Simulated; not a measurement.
# Ba2Br2F2, a composed functional: a self-consistent calculation at fixed positions

Program: an electronic-structure code (development build), plane waves with its own PAW datasets. The cell is a known structure type with other elements put in, at an estimated volume, with no exact symmetry. It was generated, and needn't be a real material.

## Input

Lengths are in Å, energies in eV and positions fractional. Keys for the starting density, mixing and convergence are left out.

```yaml
crystal:
  lattice:
    - [4.50297862, 0.01230572, 0.00017023]
    - [0.01230572, 4.53541253, -0.00690106]
    - [0.00028107, -0.01139126, 7.43454674]
  atoms:
    - { symbol: Ba, position: [0.222566, 0.24642, 0.185715] }
    - { symbol: Ba, position: [0.639732, 0.677155, 0.82529] }
    - { symbol: Br, position: [0.194902, 0.260965, 0.666154] }
    - { symbol: Br, position: [0.827286, 0.768373, 0.403393] }
    - { symbol: F, position: [0.727381, 0.162475, 0.97034] }
    - { symbol: F, position: [0.238313, 0.776536, 0.069586] }
kpoints:
  mp_grid: { grid: [4, 4, 3], shift: [0.5, 0.5, 0.5] }
magnetization:
  spin_polarized: false
scf:
  occupations: { method: fermi_dirac }
  lower_state_search: "off"
hamiltonian:
  pseudopotentials: { kind: paw }
  xc: { exchange: r2scan, correlation: pbesol }
basis:
  ecutwfc: 500
```

## Result

- Free energy: -19183.7198 eV per cell, -3197.2866 eV per atom (its zero depends on the PAW datasets)
- Energy extrapolated to zero smearing: -19183.7198 eV per cell
- Valence electrons: 48
- k-points at the start of the run: 24
- Spin: not polarised

Electrons near each atom are the smooth valence density's integral over a sphere (radii in Å: Ba 1.40, Br 1.40, F 0.96). The spheres may overlap, only waves up to 11 Å⁻¹ are summed, and the values aren't ionic charges.

| Atom | Electrons |
|---|---|
| Ba 1 | 7.38 |
| Ba 2 | 7.38 |
| Br 3 | 6.19 |
| Br 4 | 6.17 |
| F 5 | 6.76 |
| F 6 | 6.79 |

Long-wave Fourier components of the smooth valence density, as its integral over the cell times exp(-iG·r), in electrons:

| h k l | d, Å | Re | Im |
|---|---|---|---|
| 0 0 1 | 7.434 | 11.5 | -0.04 |
| 0 1 0 | 4.535 | 2.22 | 0.25 |
| 1 0 0 | 4.503 | 0.73 | -1.57 |
| 0 1 -1 | 3.877 | 1.83 | 1.52 |
| 0 1 1 | 3.866 | 4.07 | -3.39 |
| 1 0 1 | 3.852 | -9.98 | -4.72 |
| 1 0 -1 | 3.851 | 2.19 | 3.04 |
| 0 0 2 | 3.717 | 2.91 | -1.72 |
| 1 1 0 | 3.204 | -1.06 | -0.12 |
| 1 -1 0 | 3.187 | 2.65 | 2.55 |
| 1 1 -1 | 2.945 | 7.68 | 1.20 |
| 1 1 1 | 2.940 | 13.3 | -0.32 |
| 1 -1 1 | 2.931 | -13.2 | 3.71 |
| 1 -1 -1 | 2.927 | -7.76 | -0.14 |

This state isn't known to be the ground state.
